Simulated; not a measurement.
# Yb4Ru4Sn4, a composed functional: a self-consistent calculation at fixed positions

Program: an electronic-structure code (development build), plane waves with its own PAW datasets. The cell is a known structure type with other elements put in, then strained and with its atoms displaced. It was generated, and needn't be a real material.

## Input

Lengths are in Å, energies in eV and positions fractional. Keys for the starting density, mixing and convergence are left out.

```yaml
crystal:
  lattice:
    - [7.065131, 0.031407, 0.00056]
    - [0.019881, 4.469298, -0.000681]
    - [0.000613, -0.001177, 7.729429]
  atoms:
    - { symbol: Yb, position: [0.004355, 0.254909, 0.694172] }
    - { symbol: Yb, position: [0.519111, 0.740977, 0.198882] }
    - { symbol: Yb, position: [0.497015, 0.23219, 0.78462] }
    - { symbol: Yb, position: [0.002075, 0.765556, 0.300781] }
    - { symbol: Ru, position: [0.195706, 0.252665, 0.091542] }
    - { symbol: Ru, position: [0.30734, 0.741661, 0.595326] }
    - { symbol: Ru, position: [0.690516, 0.217271, 0.393408] }
    - { symbol: Ru, position: [0.793105, 0.754896, 0.897163] }
    - { symbol: Sn, position: [0.285519, 0.235423, 0.40354] }
    - { symbol: Sn, position: [0.200757, 0.71688, 0.88618] }
    - { symbol: Sn, position: [0.811719, 0.252492, 0.100904] }
    - { symbol: Sn, position: [0.695509, 0.755951, 0.605457] }
kpoints:
  mp_grid: { grid: [3, 4, 3], shift: [0.5, 0.0, 0.0] }
magnetization:
  spin_polarized: false
scf:
  occupations: { method: fermi_dirac }
  lower_state_search: standard
hamiltonian:
  pseudopotentials: { kind: paw }
  xc: { exchange: r2scan, correlation: pbe }
basis:
  ecutwfc: 500
```

## Result

- Free energy: -102930.7721 eV per cell, -8577.5643 eV per atom (its zero depends on the PAW datasets)
- Energy extrapolated to zero smearing: -102930.4558 eV per cell
- Valence electrons: 216
- k-points at the start of the run: 19
- Spin: not polarised

Electrons near each atom are the smooth valence density's integral over a sphere (radii in Å: Yb 1.40, Ru 1.40, Sn 1.40). The spheres may overlap, only waves up to 11 Å⁻¹ are summed, and the values aren't ionic charges.

| Atom | Electrons |
|---|---|
| Yb 1 | 22.10 |
| Yb 2 | 22.08 |
| Yb 3 | 22.12 |
| Yb 4 | 22.10 |
| Ru 5 | 15.27 |
| Ru 6 | 15.40 |
| Ru 7 | 15.31 |
| Ru 8 | 15.34 |
| Sn 9 | 12.60 |
| Sn 10 | 12.63 |
| Sn 11 | 12.62 |
| Sn 12 | 12.68 |

Long-wave Fourier components of the smooth valence density, as its integral over the cell times exp(-iG·r), in electrons:

| h k l | d, Å | Re | Im |
|---|---|---|---|
| 0 0 1 | 7.729 | -3.04 | 1.79 |
| 1 0 0 | 7.065 | 0.05 | 0.83 |
| 1 0 1 | 5.215 | 4.73 | 0.21 |
| 1 0 -1 | 5.214 | -2.53 | 4.31 |
| 0 1 0 | 4.469 | 3.53 | 0.04 |
| 0 1 -1 | 3.869 | -24.1 | 3.25 |
| 0 1 1 | 3.869 | 15.6 | -1.35 |
| 0 0 2 | 3.865 | -36.2 | -3.16 |
| 1 1 0 | 3.792 | -5.48 | 1.76 |
| 1 -1 0 | 3.762 | 2.66 | 7.07 |
| 2 0 0 | 3.533 | 6.44 | -7.36 |
| 1 1 -1 | 3.405 | -5.19 | 2.61 |
| 1 1 1 | 3.404 | -8.33 | -6.26 |
| 1 0 2 | 3.391 | -2.02 | -1.36 |

This state isn't known to be the ground state.
